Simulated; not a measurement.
# SbRhH, PBE with spin-orbit coupling: a self-consistent calculation at fixed positions

Program: an electronic-structure code (development build), plane waves with its own PAW datasets. The cell is a known structure type with other elements put in, then strained and with its atoms displaced. It was generated, and needn't be a real material.

## Input

Lengths are in Å, energies in eV and positions fractional. Keys for the starting density, mixing and convergence are left out.

```yaml
crystal:
  lattice:
    - [-0.019255, 3.017491, 2.765133]
    - [2.962676, -0.015762, 2.76164]
    - [3.011525, 3.062847, -0.064611]
  atoms:
    - { symbol: Sb, position: [0.977554, 0.002365, 0.010338] }
    - { symbol: Rh, position: [0.248775, 0.204745, 0.242488], spin: 1, spin_axis: [0.70103, 0.71297, -0.01504] }
    - { symbol: H, position: [0.468504, 0.479305, 0.504929] }
kpoints:
  mp_grid: { grid: [5, 5, 5], shift: [0.0, 0.0, 0.5] }
magnetization:
  noncollinear: true
  spin_orbit: true
scf:
  occupations: { method: fermi_dirac }
hamiltonian:
  pseudopotentials: { kind: paw_fr }
  xc: pbe
basis:
  ecutwfc: 420
```

## Result

- Free energy: -12905.9931 eV per cell, -4301.9977 eV per atom (its zero depends on the PAW datasets)
- Energy extrapolated to zero smearing: -12905.9677 eV per cell
- Valence electrons: 33
- k-points at the start of the run: 125
- Spin: spinor wavefunctions, with every site's spin moment under 0.01 μB

Electrons near each atom are the smooth valence density's integral over a sphere (radii in Å: Sb 1.40, Rh 1.40, H 0.66). The spheres may overlap, only waves up to 11 Å⁻¹ are summed, and the values aren't ionic charges.

| Atom | Electrons |
|---|---|
| Sb 1 | 13.31 |
| Rh 2 | 16.42 |
| H 3 | 0.48 |

Long-wave Fourier components of the smooth valence density, as its integral over the cell times exp(-iG·r), in electrons:

| h k l | d, Å | Re | Im |
|---|---|---|---|
| 0 0 1 | 3.458 | 9.69 | -12.5 |
| 1 0 0 | 3.388 | 8.99 | -10.5 |
| 0 1 0 | 3.381 | 12.3 | -11.5 |
| 1 1 1 | 3.354 | 5.01 | 11.4 |
| 1 0 1 | 3.047 | -1.29 | 0.18 |
| 0 1 1 | 2.996 | -0.68 | -4.16 |
| 1 1 0 | 2.795 | -0.81 | -1.66 |
| 1 1 2 | 2.147 | 13.6 | 2.88 |
| 1 -1 0 | 2.127 | 13.7 | -0.99 |
| 0 1 -1 | 2.081 | 13.4 | 2.03 |
| 1 0 -1 | 2.068 | 13.4 | 1.06 |
| 2 1 1 | 2.039 | 12.6 | 3.72 |
| 1 2 1 | 2.020 | 11.8 | 4.39 |
| 1 0 2 | 1.839 | 4.36 | 5.76 |

This state isn't known to be the ground state.
